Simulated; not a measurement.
# Sr2F2Bi2S4, LDA: a self-consistent calculation at fixed positions

Program: an electronic-structure code (development build), plane waves with its own PAW datasets. The cell matches entry 4336114 of the Crystallography Open Database, at 0.974 times its volume per atom.

## Input

Lengths are in Å, energies in eV and positions fractional. Keys for the starting density, mixing and convergence are left out.

```yaml
crystal:
  lattice:
    - [4.0427533, 0.0, 0.0]
    - [0.0, 4.0427533, 0.0]
    - [0.0, 0.0, 13.69124642]
  atoms:
    - { symbol: Sr, position: [0.25, 0.25, 0.1025] }
    - { symbol: Sr, position: [0.75, 0.75, 0.8975] }
    - { symbol: F, position: [0.75, 0.25, 0.0] }
    - { symbol: F, position: [0.25, 0.75, 0.0] }
    - { symbol: Bi, position: [0.25, 0.25, 0.6286] }
    - { symbol: Bi, position: [0.75, 0.75, 0.3714] }
    - { symbol: S, position: [0.25, 0.25, 0.379] }
    - { symbol: S, position: [0.75, 0.75, 0.621] }
    - { symbol: S, position: [0.25, 0.25, 0.811] }
    - { symbol: S, position: [0.75, 0.75, 0.189] }
kpoints:
  mp_grid: { grid: [5, 5, 2], shift: [0.0, 0.0, 0.5] }
magnetization:
  spin_polarized: false
scf:
  occupations: { method: fermi_dirac }
  lower_state_search: "off"
hamiltonian:
  pseudopotentials: { kind: paw }
  xc: lda
basis:
  ecutwfc: 420
```

## Result

- Free energy: -36138.7979 eV per cell, -3613.8798 eV per atom (its zero depends on the PAW datasets)
- Energy extrapolated to zero smearing: -36138.7969 eV per cell
- Valence electrons: 88
- k-points at the start of the run: 6
- Spin: not polarised

Electrons near each atom are the smooth valence density's integral over a sphere (radii in Å: Sr 1.40, F 0.96, Bi 1.40, S 1.32). The spheres may overlap, only waves up to 11 Å⁻¹ are summed, and the values aren't ionic charges.

| Atom | Electrons |
|---|---|
| Sr 1 | 8.06 |
| Sr 2 | 8.06 |
| F 3 | 6.70 |
| F 4 | 6.70 |
| Bi 5 | 12.69 |
| Bi 6 | 12.69 |
| S 7 | 5.20 |
| S 8 | 5.20 |
| S 9 | 5.31 |
| S 10 | 5.31 |

Long-wave Fourier components of the smooth valence density, as its integral over the cell times exp(-iG·r), in electrons:

| h k l | d, Å | Re | Im |
|---|---|---|---|
| 0 0 1 | 13.691 | 5.16 | 0.00 |
| 0 0 2 | 6.846 | 9.89 | 0.00 |
| 0 0 3 | 4.564 | 21.8 | 0.00 |
| 0 1 1 | 3.877 | 8.81 | 0.00 |
| 0 1 -1 | 3.877 | -8.81 | 0.00 |
| 1 0 1 | 3.877 | 8.81 | 0.00 |
| 1 0 -1 | 3.877 | -8.81 | 0.00 |
| 0 1 2 | 3.481 | -17.3 | 0.00 |
| 0 1 -2 | 3.481 | 17.3 | 0.00 |
| 1 0 2 | 3.481 | -17.3 | 0.00 |
| 1 0 -2 | 3.481 | 17.3 | 0.00 |
| 0 0 4 | 3.423 | -20.9 | 0.00 |
| 0 1 3 | 3.026 | -4.67 | 0.00 |
| 0 1 -3 | 3.026 | 4.67 | 0.00 |

This state isn't known to be the ground state.
